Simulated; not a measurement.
# NdSe2Rb, r2SCAN: a self-consistent calculation at fixed positions

Program: an electronic-structure code (development build), plane waves with its own PAW datasets. The cell is a known structure type with other elements put in, at an estimated volume. It was generated, and needn't be a real material.

## Input

Lengths are in Å, energies in eV and positions fractional. Keys for the starting density, mixing and convergence are left out.

```yaml
crystal:
  lattice:
    - [2.2336, 3.868704, 0.0]
    - [-2.2336, 3.868704, 0.0]
    - [0.0, -2.579136, 7.948645]
  atoms:
    - { symbol: Nd, position: [0.0, 0.0, 0.0] }
    - { symbol: Se, position: [0.26155, 0.26155, 0.78465] }
    - { symbol: Se, position: [0.73845, 0.73845, 0.21535] }
    - { symbol: Rb, position: [0.5, 0.5, 0.5] }
kpoints:
  mp_grid: { grid: [5, 5, 3], shift: [0.5, 0.5, 0.5] }
magnetization:
  spin_polarized: false
scf:
  occupations: { method: fermi_dirac }
  lower_state_search: standard
hamiltonian:
  pseudopotentials: { kind: paw }
  xc: r2scan
basis:
  ecutwfc: 500
```

## Result

- Free energy: -21584.3733 eV per cell, -5396.0933 eV per atom (its zero depends on the PAW datasets)
- Energy extrapolated to zero smearing: -21584.1834 eV per cell
- Valence electrons: 55
- k-points at the start of the run: 24
- Spin: not polarised

Electrons near each atom are the smooth valence density's integral over a sphere (radii in Å: Nd 1.40, Se 1.40, Rb 1.40). The spheres may overlap, only waves up to 11 Å⁻¹ are summed, and the values aren't ionic charges.

| Atom | Electrons |
|---|---|
| Nd 1 | 11.36 |
| Se 2 | 15.05 |
| Se 3 | 15.05 |
| Rb 4 | 7.47 |

Long-wave Fourier components of the smooth valence density, as its integral over the cell times exp(-iG·r), in electrons:

| h k l | d, Å | Re | Im |
|---|---|---|---|
| 0 0 1 | 7.949 | 10.9 | 0.00 |
| 0 0 2 | 3.974 | -9.04 | 0.00 |
| 0 1 0 | 3.819 | 1.07 | 0.00 |
| 1 1 -1 | 3.819 | 1.07 | 0.00 |
| 1 0 0 | 3.819 | 1.07 | 0.00 |
| 0 1 -1 | 3.680 | -11.2 | 0.00 |
| 1 1 0 | 3.680 | -11.2 | 0.00 |
| 1 0 -1 | 3.680 | -11.2 | 0.00 |
| 0 1 1 | 3.245 | 33.8 | 0.00 |
| 1 1 -2 | 3.245 | 33.8 | 0.00 |
| 1 0 1 | 3.245 | 33.8 | 0.00 |
| 0 1 -2 | 3.005 | -5.44 | 0.00 |
| 1 1 1 | 3.005 | -5.44 | 0.00 |
| 1 0 -2 | 3.005 | -5.44 | 0.00 |

This state isn't known to be the ground state.
